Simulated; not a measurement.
# HfSC3O3, r2SCAN: a self-consistent calculation at fixed positions

Program: an electronic-structure code (development build), plane waves with its own PAW datasets. The system is an isolated atom, molecule or cluster in a periodic box.

## Input

Lengths are in Å, energies in eV and positions fractional. Keys for the starting density, mixing and convergence are left out.

```yaml
crystal:
  lattice:
    - [14.825535, 0.0, 0.0]
    - [0.0, 14.146, 0.0]
    - [0.0, 0.0, 13.945425]
  atoms:
    - { symbol: Hf, position: [0.470394513, 0.498060271, 0.503575455] }
    - { symbol: S, position: [0.325284348, 0.449194574, 0.423015451] }
    - { symbol: C, position: [0.558033409, 0.390996038, 0.398134292] }
    - { symbol: O, position: [0.594113264, 0.340910128, 0.34581338] }
    - { symbol: C, position: [0.609301921, 0.553651355, 0.579112881] }
    - { symbol: O, position: [0.674715652, 0.573619973, 0.617244494] }
    - { symbol: C, position: [0.377841306, 0.607352764, 0.608883987] }
    - { symbol: O, position: [0.331100604, 0.659089872, 0.65418662] }
kpoints:
  mp_grid: { grid: [1, 1, 1], shift: [0.0, 0.0, 0.0] }
magnetization:
  spin_polarized: false
scf:
  occupations: { method: fermi_dirac, width: 0.0304 }
  lower_state_search: "off"
hamiltonian:
  pseudopotentials: { kind: paw }
  xc: r2scan
basis:
  ecutwfc: 500
```

## Result

- Free energy: -19091.7680 eV per cell, -2386.4710 eV per atom (its zero depends on the PAW datasets)
- Energy extrapolated to zero smearing: -19091.7355 eV per cell
- Valence electrons: 62
- k-points at the start of the run: 1
- Spin: not polarised

Electrons near each atom are the smooth valence density's integral over a sphere (radii in Å: Hf 1.40, S 1.32, C 1.06, O 0.95). The spheres may overlap, only waves up to 11 Å⁻¹ are summed, and the values aren't ionic charges.

| Atom | Electrons |
|---|---|
| Hf 1 | 23.74 |
| S 2 | 5.08 |
| C 3 | 4.71 |
| O 4 | 5.98 |
| C 5 | 4.78 |
| O 6 | 5.98 |
| C 7 | 4.48 |
| O 8 | 5.90 |

Long-wave Fourier components of the smooth valence density, as its integral over the cell times exp(-iG·r), in electrons:

| h k l | d, Å | Re | Im |
|---|---|---|---|
| 1 0 0 | 14.825 | -47.4 | -5.63 |
| 0 1 0 | 14.146 | -52.2 | 1.68 |
| 0 0 1 | 13.945 | -51.0 | 3.65 |
| 1 1 0 | 10.235 | 45.5 | 5.89 |
| 1 -1 0 | 10.235 | 36.0 | 3.45 |
| 1 0 1 | 10.158 | 42.7 | 4.91 |
| 1 0 -1 | 10.158 | 37.8 | 5.66 |
| 0 1 1 | 9.931 | 30.3 | -4.23 |
| 0 1 -1 | 9.931 | 58.8 | 2.24 |
| 1 1 1 | 8.251 | -27.9 | -3.78 |
| 1 1 -1 | 8.251 | -47.8 | -7.05 |
| 1 -1 1 | 8.251 | -42.4 | -3.52 |
| 1 -1 -1 | 8.251 | -25.3 | -4.39 |
| 2 0 0 | 7.413 | 18.1 | 5.82 |

This state isn't known to be the ground state.
